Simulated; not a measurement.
# B2Ru3Sm, revPBE: a self-consistent calculation at fixed positions

Program: an electronic-structure code (development build), plane waves with its own PAW datasets. The cell is a slab in vacuum. It was generated, and needn't be a real material.

## Input

Lengths are in Å, energies in eV and positions fractional. Keys for the starting density, mixing and convergence are left out.

```yaml
crystal:
  lattice:
    - [3.051287, 0.0, 0.0]
    - [0.05909, 5.591495, 0.0]
    - [0.0, 0.0, 15.793346]
  atoms:
    - { symbol: B, position: [0.974478, 0.073991, 0.153667] }
    - { symbol: B, position: [0.013417, 0.583072, 0.051203] }
    - { symbol: Ru, position: [0.498429, 0.071019, 0.255247], spin: 2.0 }
    - { symbol: Ru, position: [0.518478, 0.323649, 0.097894], spin: -2.0 }
    - { symbol: Ru, position: [0.502906, 0.816962, 0.101952], spin: 2.0 }
    - { symbol: Sm, position: [0.980302, 0.561657, 0.261536], spin: -5.0 }
kpoints:
  mp_grid: { grid: [6, 3, 1], shift: [0.5, 0.5, 0.0] }
magnetization:
  spin_polarized: true
scf:
  occupations: { method: methfessel_paxton, width: 0.2472 }
hamiltonian:
  pseudopotentials: { kind: paw }
  xc: revpbe
basis:
  ecutwfc: 420
```

## Result

- Free energy: -26214.3638 eV per cell, -4369.0606 eV per atom (its zero depends on the PAW datasets)
- Energy extrapolated to zero smearing: -26214.3671 eV per cell
- Valence electrons: 70
- k-points at the start of the run: 9
- Spin: collinear
- Total spin moment of the cell: about -3.6 μB

Electrons near each atom are the smooth valence density's integral over a sphere (radii in Å: B 1.15, Ru 1.40, Sm 1.40). The spheres may overlap, only waves up to 11 Å⁻¹ are summed, and the values aren't ionic charges. The spin moments are the program's own, from other spheres that don't overlap.

| Atom | Electrons | Spin moment, μB |
|---|---|---|
| B 1 | 2.99 | -0.04 |
| B 2 | 2.73 | -0.05 |
| Ru 3 | 15.06 | 0.76 |
| Ru 4 | 15.18 | 0.60 |
| Ru 5 | 15.26 | 0.48 |
| Sm 6 | 13.83 | -5.67 |

Long-wave Fourier components of the smooth valence density, as its integral over the cell times exp(-iG·r), in electrons:

| h k l | d, Å | Re | Im |
|---|---|---|---|
| 0 0 1 | 15.793 | 28.2 | -52.9 |
| 0 0 2 | 7.897 | -18.7 | -29.2 |
| 0 1 0 | 5.591 | -0.01 | -0.69 |
| 0 1 1 | 5.271 | -1.98 | -0.95 |
| 0 1 -1 | 5.271 | 0.30 | 1.74 |
| 0 0 3 | 5.264 | -5.30 | -2.02 |
| 0 1 2 | 4.563 | -3.17 | 0.73 |
| 0 1 -2 | 4.563 | -2.99 | 2.73 |
| 0 0 4 | 3.948 | 2.36 | -18.9 |
| 0 1 3 | 3.833 | -2.15 | 3.01 |
| 0 1 -3 | 3.833 | -5.25 | -1.35 |
| 0 1 4 | 3.225 | 0.60 | 2.97 |
| 0 1 -4 | 3.225 | -1.31 | -5.04 |
| 0 0 5 | 3.159 | -25.0 | -18.7 |

This state isn't known to be the ground state. An open f shell has many self-consistent states, and a run often ends in a higher one.
